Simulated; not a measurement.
# In4P4, PBE: a self-consistent calculation at fixed positions

Program: an electronic-structure code (development build), plane waves with its own PAW datasets. The cell is strained, with displaced atoms. It was generated, and needn't be a real material.

## Input

Lengths are in Å, energies in eV and positions fractional. Keys for the starting density, mixing and convergence are left out.

```yaml
crystal:
  lattice:
    - [-2.97165, 2.996143, 5.849848]
    - [3.010982, -2.950972, 5.846928]
    - [2.979803, 2.962044, 0.021126]
  atoms:
    - { symbol: In, position: [0.960895, 0.002057, 0.017953] }
    - { symbol: In, position: [0.011894, 0.49261, 0.479031] }
    - { symbol: In, position: [0.521325, 0.966216, 0.508556] }
    - { symbol: In, position: [0.482927, 0.542479, 0.006255] }
    - { symbol: P, position: [0.104532, 0.121458, 0.51851] }
    - { symbol: P, position: [0.159606, 0.623459, 0.021251] }
    - { symbol: P, position: [0.638883, 0.142085, 0.043375] }
    - { symbol: P, position: [0.576542, 0.641589, 0.486938] }
kpoints:
  mp_grid: { grid: [3, 3, 4], shift: [0.0, 0.0, 0.5] }
magnetization:
  spin_polarized: false
scf:
  occupations: { method: fermi_dirac }
  lower_state_search: "off"
hamiltonian:
  pseudopotentials: { kind: paw }
  xc: pbe
basis:
  ecutwfc: 420
```

## Result

- Free energy: -25413.0057 eV per cell, -3176.6257 eV per atom (its zero depends on the PAW datasets)
- Energy extrapolated to zero smearing: -25413.0052 eV per cell
- Valence electrons: 72
- k-points at the start of the run: 18
- Spin: not polarised

Electrons near each atom are the smooth valence density's integral over a sphere (radii in Å: In 1.40, P 1.39). The spheres may overlap, only waves up to 11 Å⁻¹ are summed, and the values aren't ionic charges.

| Atom | Electrons |
|---|---|
| In 1 | 11.70 |
| In 2 | 11.42 |
| In 3 | 11.58 |
| In 4 | 11.85 |
| P 5 | 4.44 |
| P 6 | 4.70 |
| P 7 | 4.62 |
| P 8 | 4.84 |

Long-wave Fourier components of the smooth valence density, as its integral over the cell times exp(-iG·r), in electrons:

| h k l | d, Å | Re | Im |
|---|---|---|---|
| 1 0 0 | 6.844 | -0.97 | 1.24 |
| 0 1 0 | 6.839 | 0.27 | 4.67 |
| 1 1 0 | 5.848 | 2.51 | 0.20 |
| 1 -1 0 | 4.218 | -0.58 | 12.4 |
| 0 0 1 | 4.201 | -0.12 | -3.29 |
| 0 1 1 | 3.597 | -0.05 | 1.44 |
| 1 0 1 | 3.582 | 0.40 | -0.81 |
| 1 0 -1 | 3.579 | -0.71 | 2.24 |
| 0 1 -1 | 3.563 | -0.09 | -0.72 |
| 2 1 0 | 3.540 | -1.22 | 4.70 |
| 1 2 0 | 3.538 | 1.22 | 2.81 |
| 1 1 1 | 3.429 | 34.3 | 9.35 |
| 2 0 0 | 3.422 | 32.3 | -6.40 |
| 0 2 0 | 3.420 | 30.6 | -9.60 |

This state isn't known to be the ground state.
